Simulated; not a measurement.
# I2NC5H3, PBE with spin-orbit coupling: a self-consistent calculation at fixed positions

Program: an electronic-structure code (development build), plane waves with its own PAW datasets. The cell comes from a database entry, at a slightly scaled volume.

## Input

Lengths are in Å, energies in eV and positions fractional. Keys for the starting density, mixing and convergence are left out.

```yaml
crystal:
  lattice:
    - [-3.45068, 0.0, 3.142325]
    - [3.45068, 0.0, 3.142325]
    - [0.0, 8.627333, 3.142325]
  atoms:
    - { symbol: I, position: [0.02609, 0.02609, 0.65822] }
    - { symbol: I, position: [0.68431, 0.68431, 0.34178] }
    - { symbol: "N", position: [0.7865, 0.7865, 0.0] }
    - { symbol: C, position: [0.7396, 0.7396, 0.8684] }
    - { symbol: C, position: [0.608, 0.608, 0.1316] }
    - { symbol: C, position: [0.5213, 0.5213, 0.858] }
    - { symbol: C, position: [0.3793, 0.3793, 0.142] }
    - { symbol: H, position: [0.493913, 0.493913, 0.747531] }
    - { symbol: H, position: [0.241444, 0.241444, 0.252469] }
    - { symbol: C, position: [0.342, 0.342, 0.0] }
    - { symbol: H, position: [0.169305, 0.169305, 0.0] }
kpoints:
  mp_grid: { grid: [4, 4, 2], shift: [0.5, 0.5, 0.5] }
magnetization:
  noncollinear: true
  spin_orbit: true
scf:
  occupations: { method: fermi_dirac, width: 0.0167 }
hamiltonian:
  pseudopotentials: { kind: paw_fr }
  xc: pbe
basis:
  ecutwfc: 420
```

## Result

- Free energy: -16716.6074 eV per cell, -1519.6916 eV per atom (its zero depends on the PAW datasets)
- Energy extrapolated to zero smearing: -16716.6074 eV per cell
- Valence electrons: 62
- k-points at the start of the run: 10
- Spin: spinor wavefunctions, with every site's spin moment under 0.01 μB

Electrons near each atom are the smooth valence density's integral over a sphere (radii in Å: I 1.40, N 1.02, C 1.06, H 0.66). The spheres may overlap, only waves up to 11 Å⁻¹ are summed, and the values aren't ionic charges.

| Atom | Electrons |
|---|---|
| I 1 | 15.12 |
| I 2 | 15.12 |
| N 3 | 5.48 |
| C 4 | 4.58 |
| C 5 | 4.58 |
| C 6 | 4.66 |
| C 7 | 4.66 |
| H 8 | 0.87 |
| H 9 | 0.87 |
| C 10 | 4.65 |
| H 11 | 0.87 |

Long-wave Fourier components of the smooth valence density, as its integral over the cell times exp(-iG·r), in electrons:

| h k l | d, Å | Re | Im |
|---|---|---|---|
| 0 0 1 | 8.627 | 1.89 | 0.00 |
| 1 0 0 | 4.487 | -1.27 | 13.0 |
| 1 0 1 | 4.487 | -1.27 | 13.0 |
| 0 1 0 | 4.487 | -1.27 | 13.0 |
| 0 1 1 | 4.487 | -1.27 | 13.0 |
| 0 0 2 | 4.314 | -5.89 | 0.00 |
| 0 1 2 | 3.615 | -15.8 | -15.7 |
| 0 1 -1 | 3.615 | -15.8 | -15.7 |
| 1 0 2 | 3.615 | -15.8 | -15.7 |
| 1 0 -1 | 3.615 | -15.8 | -15.7 |
| 1 -1 0 | 3.451 | 41.1 | 0.00 |
| 1 -1 1 | 3.204 | 1.51 | 0.00 |
| 1 -1 -1 | 3.204 | 1.51 | 0.00 |
| 1 1 1 | 3.142 | -8.35 | 23.8 |

This state isn't known to be the ground state.
